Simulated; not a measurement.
# F6PtMn, r2SCAN with spin-orbit coupling: a self-consistent calculation at fixed positions

Program: an electronic-structure code (development build), plane waves with its own PAW datasets. The cell is strained, with displaced atoms. It was generated, and needn't be a real material.

## Input

Lengths are in Å, energies in eV and positions fractional. Keys for the starting density, mixing and convergence are left out.

```yaml
crystal:
  lattice:
    - [5.298237, -0.016067, 0.01376]
    - [-2.663033, 4.430191, -0.012471]
    - [0.0221, -2.954117, 4.797016]
  atoms:
    - { symbol: F, position: [0.234499, 0.875711, 0.750092] }
    - { symbol: F, position: [0.883012, 0.120716, 0.758952] }
    - { symbol: F, position: [0.641258, 0.494653, 0.735119] }
    - { symbol: F, position: [0.768618, 0.136764, 0.249729] }
    - { symbol: F, position: [0.137954, 0.899561, 0.252063] }
    - { symbol: F, position: [0.363045, 0.46181, 0.234583] }
    - { symbol: Pt, position: [0.988657, 0.992668, 0.994726] }
    - { symbol: Mn, position: [0.495214, 0.988634, 0.50111], spin: 4.5, spin_axis: [0.00392, -0.52436, 0.85148] }
kpoints:
  mp_grid: { grid: [4, 5, 4], shift: [0.5, 0.5, 0.5] }
magnetization:
  noncollinear: true
  spin_orbit: true
scf:
  occupations: { method: fermi_dirac, width: 0.0126 }
hamiltonian:
  pseudopotentials: { kind: paw_fr }
  xc: r2scan
basis:
  ecutwfc: 500
```

## Result

- Free energy: -21272.4541 eV per cell, -2659.0568 eV per atom (its zero depends on the PAW datasets)
- Energy extrapolated to zero smearing: -21272.4541 eV per cell
- Valence electrons: 75
- k-points at the start of the run: 80
- Spin: spinor wavefunctions
- Total spin moment of the cell: about (0.0, -2.6, 4.2) μB

Electrons near each atom are the smooth valence density's integral over a sphere (radii in Å: F 0.96, Pt 1.40, Mn 1.40). The spheres may overlap, only waves up to 11 Å⁻¹ are summed, and the values aren't ionic charges. The spin moments are the program's own, under a smooth weight round each atom that overlaps its neighbours', so an atom can show some of a neighbour's spin and they needn't add up to the total.

| Atom | Electrons | Spin moment (x, y, z), μB |
|---|---|---|
| F 1 | 6.74 | 0.00, -0.10, 0.17 |
| F 2 | 6.76 | 0.00, -0.08, 0.13 |
| F 3 | 6.76 | 0.00, -0.11, 0.18 |
| F 4 | 6.73 | 0.00, -0.08, 0.13 |
| F 5 | 6.74 | 0.00, -0.09, 0.14 |
| F 6 | 6.75 | 0.00, -0.08, 0.13 |
| Pt 7 | 17.33 | -0.01, -0.09, 0.14 |
| Mn 8 | 14.15 | 0.02, -2.21, 3.59 |

Long-wave Fourier components of the smooth valence density, as its integral over the cell times exp(-iG·r), in electrons:

| h k l | d, Å | Re | Im |
|---|---|---|---|
| 0 0 1 | 4.793 | 2.01 | 0.53 |
| 1 -1 0 | 4.337 | 3.08 | -0.79 |
| 1 0 0 | 4.327 | 3.43 | 0.10 |
| 0 1 -1 | 4.230 | 4.02 | -0.82 |
| 1 -1 1 | 3.859 | 29.6 | 0.45 |
| 1 0 -1 | 3.829 | 30.0 | -0.23 |
| 0 1 0 | 3.763 | 29.3 | -1.16 |
| 1 0 1 | 2.821 | 14.8 | 1.26 |
| 1 -1 -1 | 2.815 | 15.2 | 1.48 |
| 0 1 -2 | 2.793 | 14.6 | 0.32 |
| 2 -1 0 | 2.649 | 4.57 | 0.98 |
| 1 -2 1 | 2.583 | 4.50 | -0.03 |
| 1 1 -1 | 2.569 | 5.44 | 1.72 |
| 1 -1 2 | 2.439 | -2.16 | 1.30 |

This state isn't known to be the ground state.
